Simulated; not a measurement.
# Cr2Fe2O6, PBE +U: a self-consistent calculation at fixed positions

Program: an electronic-structure code (development build), plane waves with its own PAW datasets. The cell matches entry 2107479 of the Crystallography Open Database, at 1.000 times its volume per atom.

## Input

Lengths are in Å, energies in eV and positions fractional. Keys for the starting density, mixing and convergence are left out.

```yaml
crystal:
  lattice:
    - [2.53816276, 1.4654053, 4.65341172]
    - [-2.53816276, 1.4654053, 4.65341172]
    - [0.0, -2.93082059, 4.65341172]
  atoms:
    - { symbol: Cr, position: [0.35412, 0.35412, 0.35412] }
    - { symbol: Cr, position: [0.64588, 0.64588, 0.64588] }
    - { symbol: Fe, position: [0.14523, 0.14523, 0.14523] }
    - { symbol: Fe, position: [0.85477, 0.85477, 0.85477] }
    - { symbol: O, position: [0.55162, 0.93892, 0.26852] }
    - { symbol: O, position: [0.26852, 0.55162, 0.93892] }
    - { symbol: O, position: [0.93892, 0.26852, 0.55162] }
    - { symbol: O, position: [0.44838, 0.06108, 0.73148] }
    - { symbol: O, position: [0.73148, 0.44838, 0.06108] }
    - { symbol: O, position: [0.06108, 0.73148, 0.44838] }
kpoints:
  mp_grid: { grid: [4, 4, 4], shift: [0.0, 0.0, 0.0] }
magnetization:
  spin_polarized: true
scf:
  occupations: { method: fermi_dirac }
hamiltonian:
  pseudopotentials: { kind: paw }
  xc: pbe
  hubbard:
    projectors: all-electron-ortho-atomic
    sites:
      - { species: Cr, l: d, u_eff: 3.59 }
      - { species: Fe, l: d, u_eff: 5.62 }
basis:
  ecutwfc: 420
```

## Result

- Free energy: -19113.3010 eV per cell, -1911.3301 eV per atom (its zero depends on the PAW datasets)
- Energy extrapolated to zero smearing: -19113.3009 eV per cell
- Valence electrons: 96
- k-points at the start of the run: 14
- Spin: collinear
- Total spin moment of the cell: about 4.0 μB

Electrons near each atom are the smooth valence density's integral over a sphere (radii in Å: Cr 1.40, Fe 1.40, O 0.95). The spheres may overlap, only waves up to 11 Å⁻¹ are summed, and the values aren't ionic charges. The spin moments are the program's own, from other spheres that don't overlap.

| Atom | Electrons | Spin moment, μB |
|---|---|---|
| Cr 1 | 14.11 | -2.29 |
| Cr 2 | 14.11 | -2.29 |
| Fe 3 | 15.39 | 3.91 |
| Fe 4 | 15.39 | 3.91 |
| O 5 | 5.74 | 0.19 |
| O 6 | 5.74 | 0.19 |
| O 7 | 5.74 | 0.19 |
| O 8 | 5.74 | 0.19 |
| O 9 | 5.74 | 0.19 |
| O 10 | 5.74 | 0.19 |

Long-wave Fourier components of the smooth valence density, as the integral over the cell of the density times exp(-iG·r), in electrons:

| h k l | d, Å | Re | Im |
|---|---|---|---|
| 1 1 1 | 4.653 | -1.62 | 0.00 |
| 0 0 1 | 4.193 | 0.98 | 0.00 |
| 0 1 0 | 4.193 | 0.98 | 0.00 |
| 1 0 0 | 4.193 | 0.98 | 0.00 |
| 1 1 0 | 3.720 | -14.6 | 0.00 |
| 0 1 1 | 3.720 | -14.6 | 0.00 |
| 1 0 1 | 3.720 | -14.6 | 0.00 |
| 1 1 2 | 2.733 | -31.0 | 0.00 |
| 1 2 1 | 2.733 | -31.0 | 0.00 |
| 2 1 1 | 2.733 | -31.0 | 0.00 |
| 0 1 -1 | 2.538 | 25.1 | 0.00 |
| 1 0 -1 | 2.538 | 25.1 | 0.00 |
| 1 -1 0 | 2.538 | 25.1 | 0.00 |
| 2 2 1 | 2.357 | -0.08 | 0.00 |

This state isn't known to be the ground state.
